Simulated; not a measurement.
# Rh2S4, a composed functional: a self-consistent calculation at fixed positions

Program: an electronic-structure code (development build), plane waves with its own PAW datasets. The cell is a known structure type with other elements put in, at an estimated volume. It was generated, and needn't be a real material.

## Input

Lengths are in Å, energies in eV and positions fractional. Keys for the starting density, mixing and convergence are left out.

```yaml
crystal:
  lattice:
    - [4.680553, 0.0, 0.0]
    - [0.0, 5.664871, 0.0]
    - [0.0, 0.0, 3.548604]
  atoms:
    - { symbol: Rh, position: [0.0, 0.0, 0.0] }
    - { symbol: Rh, position: [0.5, 0.5, 0.5] }
    - { symbol: S, position: [0.2181, 0.3676, 0.0] }
    - { symbol: S, position: [0.7819, 0.6324, 0.0] }
    - { symbol: S, position: [0.7181, 0.1324, 0.5] }
    - { symbol: S, position: [0.2819, 0.8676, 0.5] }
kpoints:
  mp_grid: { grid: [4, 3, 5], shift: [0.5, 0.0, 0.0] }
magnetization:
  spin_polarized: false
scf:
  occupations: { method: cold, width: 0.1121 }
  lower_state_search: "off"
hamiltonian:
  pseudopotentials: { kind: paw }
  xc: { exchange: r2scan, correlation: pbe }
basis:
  ecutwfc: 500
```

## Result

- Free energy: -16455.6893 eV per cell, -2742.6149 eV per atom (its zero depends on the PAW datasets)
- Energy extrapolated to zero smearing: -16455.6866 eV per cell
- Valence electrons: 58
- k-points at the start of the run: 12
- Spin: not polarised

Electrons near each atom are the smooth valence density's integral over a sphere (radii in Å: Rh 1.40, S 1.32). The spheres may overlap, only waves up to 11 Å⁻¹ are summed, and the values aren't ionic charges.

| Atom | Electrons |
|---|---|
| Rh 1 | 16.70 |
| Rh 2 | 16.70 |
| S 3 | 5.52 |
| S 4 | 5.52 |
| S 5 | 5.52 |
| S 6 | 5.52 |

Long-wave Fourier components of the smooth valence density, as the integral over the cell of the density times exp(-iG·r), in electrons:

| h k l | d, Å | Re | Im |
|---|---|---|---|
| 1 1 0 | 3.608 | 22.5 | 0.00 |
| 1 -1 0 | 3.608 | 22.5 | 0.00 |
| 0 1 1 | 3.007 | 14.5 | 0.00 |
| 0 1 -1 | 3.007 | 14.5 | 0.00 |
| 0 2 0 | 2.832 | 19.5 | 0.00 |
| 1 0 1 | 2.828 | 22.1 | 0.00 |
| 1 0 -1 | 2.828 | 22.1 | 0.00 |
| 1 1 1 | 2.530 | -5.20 | 0.00 |
| 1 1 -1 | 2.530 | -5.20 | 0.00 |
| 1 -1 1 | 2.530 | 5.20 | 0.00 |
| 1 -1 -1 | 2.530 | 5.20 | 0.00 |
| 1 2 0 | 2.423 | 6.28 | 0.00 |
| 1 -2 0 | 2.423 | -6.28 | 0.00 |
| 2 0 0 | 2.340 | 11.1 | 0.00 |

This state isn't known to be the ground state.
